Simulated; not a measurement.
# Bi2S9PbNb2, a composed functional: a self-consistent calculation at fixed positions

Program: an electronic-structure code (development build), plane waves with its own PAW datasets. The cell is a known structure type with other elements put in, at an estimated volume. It was generated, and needn't be a real material.

## Input

Lengths are in Å, energies in eV and positions fractional. Keys for the starting density, mixing and convergence are left out.

```yaml
crystal:
  lattice:
    - [-3.23124847, 3.23771976, 0.0]
    - [3.23124847, 0.0, 15.02071437]
    - [3.23124847, 3.23771976, 0.0]
  atoms:
    - { symbol: Bi, position: [0.202, 0.404, 0.798] }
    - { symbol: Bi, position: [0.798, 0.596, 0.202] }
    - { symbol: S, position: [0.25, 0.5, 0.25] }
    - { symbol: S, position: [0.5, 0.0, 0.5] }
    - { symbol: Pb, position: [0.0, 0.0, 0.0] }
    - { symbol: S, position: [0.088, 0.176, 0.412] }
    - { symbol: S, position: [0.412, 0.824, 0.088] }
    - { symbol: Nb, position: [0.412, 0.824, 0.588] }
    - { symbol: Nb, position: [0.588, 0.176, 0.412] }
    - { symbol: S, position: [0.324, 0.648, 0.676] }
    - { symbol: S, position: [0.676, 0.352, 0.324] }
    - { symbol: S, position: [0.912, 0.824, 0.588] }
    - { symbol: S, position: [0.588, 0.176, 0.912] }
    - { symbol: S, position: [0.75, 0.5, 0.75] }
kpoints:
  mp_grid: { grid: [4, 2, 4], shift: [0.5, 0.5, 0.5] }
magnetization:
  spin_polarized: false
scf:
  occupations: { method: fermi_dirac }
  lower_state_search: "off"
hamiltonian:
  pseudopotentials: { kind: paw }
  xc:
    exchange: { pbe: { weight: 1.0, kappa: 0.875, mu: 0.2259 } }
    correlation: { pbe: { weight: 1.0, beta: 0.0594 } }
basis:
  ecutwfc: 420
```

## Result

- Free energy: -54022.7972 eV per cell, -3858.7712 eV per atom (its zero depends on the PAW datasets)
- Energy extrapolated to zero smearing: -54022.6904 eV per cell
- Valence electrons: 124
- k-points at the start of the run: 10
- Spin: not polarised

Electrons near each atom are the smooth valence density's integral over a sphere (radii in Å: Bi 1.40, S 1.32, Pb 1.40, Nb 1.40). The spheres may overlap, only waves up to 11 Å⁻¹ are summed, and the values aren't ionic charges.

| Atom | Electrons |
|---|---|
| Bi 1 | 12.64 |
| Bi 2 | 12.64 |
| S 3 | 5.35 |
| S 4 | 5.28 |
| Pb 5 | 11.68 |
| S 6 | 5.55 |
| S 7 | 5.55 |
| Nb 8 | 11.65 |
| Nb 9 | 11.65 |
| S 10 | 5.16 |
| S 11 | 5.16 |
| S 12 | 5.55 |
| S 13 | 5.55 |
| S 14 | 5.35 |

Long-wave Fourier components of the smooth valence density, as its integral over the cell times exp(-iG·r), in electrons:

| h k l | d, Å | Re | Im |
|---|---|---|---|
| 0 1 0 | 15.021 | -1.45 | 0.00 |
| 0 2 0 | 7.510 | 8.07 | 0.00 |
| 0 3 0 | 5.007 | -17.1 | 0.00 |
| 0 0 1 | 4.522 | -7.48 | 0.00 |
| 0 1 1 | 4.522 | -7.48 | 0.00 |
| 1 0 0 | 4.522 | -7.48 | 0.00 |
| 1 -1 0 | 4.522 | -7.48 | 0.00 |
| 0 1 -1 | 4.161 | -1.12 | 0.00 |
| 0 2 1 | 4.161 | -1.12 | 0.00 |
| 1 1 0 | 4.161 | -1.12 | 0.00 |
| 1 -2 0 | 4.161 | -1.12 | 0.00 |
| 0 4 0 | 3.755 | -9.45 | 0.00 |
| 0 2 -1 | 3.639 | 33.8 | 0.00 |
| 0 3 1 | 3.639 | 33.8 | 0.00 |

This state isn't known to be the ground state.
